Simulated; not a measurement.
# S4Bi2Si2, r2SCAN: a self-consistent calculation at fixed positions

Program: an electronic-structure code (development build), plane waves with its own PAW datasets. The cell is a known structure type with other elements put in, at an estimated volume. It was generated, and needn't be a real material.

## Input

Lengths are in Å, energies in eV and positions fractional. Keys for the starting density, mixing and convergence are left out.

```yaml
crystal:
  lattice:
    - [4.029414, 4.066485, 0.0]
    - [4.029414, -4.066485, 0.0]
    - [3.518514, 0.0, -5.043667]
  atoms:
    - { symbol: S, position: [0.538, 0.906, 0.726] }
    - { symbol: S, position: [0.094, 0.462, 0.774] }
    - { symbol: S, position: [0.462, 0.094, 0.274] }
    - { symbol: S, position: [0.906, 0.538, 0.226] }
    - { symbol: Bi, position: [0.1447, 0.8553, 0.75] }
    - { symbol: Bi, position: [0.8553, 0.1447, 0.25] }
    - { symbol: Si, position: [0.6166, 0.3834, 0.75] }
    - { symbol: Si, position: [0.3834, 0.6166, 0.25] }
kpoints:
  mp_grid: { grid: [4, 4, 4], shift: [0.5, 0.5, 0.5] }
magnetization:
  spin_polarized: false
scf:
  occupations: { method: cold, width: 0.0309 }
  lower_state_search: "off"
hamiltonian:
  pseudopotentials: { kind: paw }
  xc: r2scan
basis:
  ecutwfc: 500
```

## Result

- Free energy: -29714.3769 eV per cell, -3714.2971 eV per atom (its zero depends on the PAW datasets)
- Energy extrapolated to zero smearing: -29714.3767 eV per cell
- Valence electrons: 62
- k-points at the start of the run: 20
- Spin: not polarised

Electrons near each atom are the smooth valence density's integral over a sphere (radii in Å: S 1.32, Bi 1.40, Si 1.40). The spheres may overlap, only waves up to 11 Å⁻¹ are summed, and the values aren't ionic charges.

| Atom | Electrons |
|---|---|
| S 1 | 5.68 |
| S 2 | 5.68 |
| S 3 | 5.68 |
| S 4 | 5.68 |
| Bi 5 | 13.39 |
| Bi 6 | 13.39 |
| Si 7 | 2.77 |
| Si 8 | 2.77 |

Long-wave Fourier components of the smooth valence density, as its integral over the cell times exp(-iG·r), in electrons:

| h k l | d, Å | Re | Im |
|---|---|---|---|
| 0 1 0 | 5.129 | 9.26 | 0.00 |
| 1 0 0 | 5.129 | 9.26 | 0.00 |
| 0 1 1 | 4.823 | -19.7 | 0.00 |
| 1 0 1 | 4.823 | 19.7 | 0.00 |
| 1 -1 0 | 4.066 | -14.8 | 0.00 |
| 1 1 0 | 3.305 | 8.28 | 0.00 |
| 1 -1 1 | 3.166 | 10.0 | 0.00 |
| 1 -1 -1 | 3.166 | -10.0 | 0.00 |
| 1 1 2 | 2.995 | -9.45 | 0.00 |
| 0 1 -1 | 2.993 | 11.3 | 0.00 |
| 1 0 -1 | 2.993 | -11.3 | 0.00 |
| 0 2 1 | 2.855 | -22.3 | 0.00 |
| 2 0 1 | 2.855 | 22.3 | 0.00 |
| 0 1 2 | 2.811 | -6.17 | 0.00 |

This state isn't known to be the ground state.
